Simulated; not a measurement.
# SmB5, PBE: a self-consistent calculation at fixed positions

Program: an electronic-structure code (development build), plane waves with its own PAW datasets. The cell is a crystal's, with a point defect. It was generated, and needn't be a real material.

## Input

Lengths are in Å, energies in eV and positions fractional. Keys for the starting density, mixing and convergence are left out.

```yaml
crystal:
  lattice:
    - [4.056183, -0.027218, 0.020739]
    - [-0.027218, 4.08507, 0.004425]
    - [0.020739, 0.004425, 4.124721]
  atoms:
    - { symbol: Sm, position: [0.043204, 0.014829, 0.986696] }
    - { symbol: B, position: [0.221396, 0.472428, 0.520199] }
    - { symbol: B, position: [0.54003, 0.221911, 0.519866] }
    - { symbol: B, position: [0.818305, 0.484223, 0.499379] }
    - { symbol: B, position: [0.513053, 0.492961, 0.200351] }
    - { symbol: B, position: [0.553244, 0.521284, 0.795268] }
kpoints:
  mp_grid: { grid: [5, 5, 5], shift: [0.5, 0.0, 0.0] }
magnetization:
  spin_polarized: false
scf:
  occupations: { method: fermi_dirac }
  lower_state_search: "off"
hamiltonian:
  pseudopotentials: { kind: paw }
  xc: pbe
basis:
  ecutwfc: 420
```

## Result

- Free energy: -9019.7965 eV per cell, -1503.2994 eV per atom (its zero depends on the PAW datasets)
- Energy extrapolated to zero smearing: -9019.4401 eV per cell
- Valence electrons: 31
- k-points at the start of the run: 63
- Spin: not polarised

Electrons near each atom are the smooth valence density's integral over a sphere (radii in Å: Sm 1.40, B 1.15). The spheres may overlap, only waves up to 11 Å⁻¹ are summed, and the values aren't ionic charges.

| Atom | Electrons |
|---|---|
| Sm 1 | 13.63 |
| B 2 | 3.44 |
| B 3 | 3.54 |
| B 4 | 3.70 |
| B 5 | 3.32 |
| B 6 | 3.49 |

Long-wave Fourier components of the smooth valence density, as its integral over the cell times exp(-iG·r), in electrons:

| h k l | d, Å | Re | Im |
|---|---|---|---|
| 0 0 1 | 4.125 | 6.21 | 1.49 |
| 0 1 0 | 4.085 | 3.35 | -3.37 |
| 1 0 0 | 4.056 | 6.01 | -1.78 |
| 1 0 1 | 2.907 | 7.61 | -1.74 |
| 0 1 1 | 2.906 | 10.0 | 1.52 |
| 0 1 -1 | 2.899 | 9.92 | 0.41 |
| 1 -1 0 | 2.897 | 9.61 | -2.99 |
| 1 0 -1 | 2.877 | 7.58 | -2.89 |
| 1 1 0 | 2.859 | 9.36 | -2.33 |
| 1 -1 1 | 2.377 | 8.07 | -0.05 |
| 1 -1 -1 | 2.365 | 7.66 | -1.11 |
| 1 1 1 | 2.359 | 7.51 | -2.82 |
| 1 1 -1 | 2.340 | 6.70 | -3.56 |
| 0 0 2 | 2.062 | 6.08 | 0.55 |

This state isn't known to be the ground state.
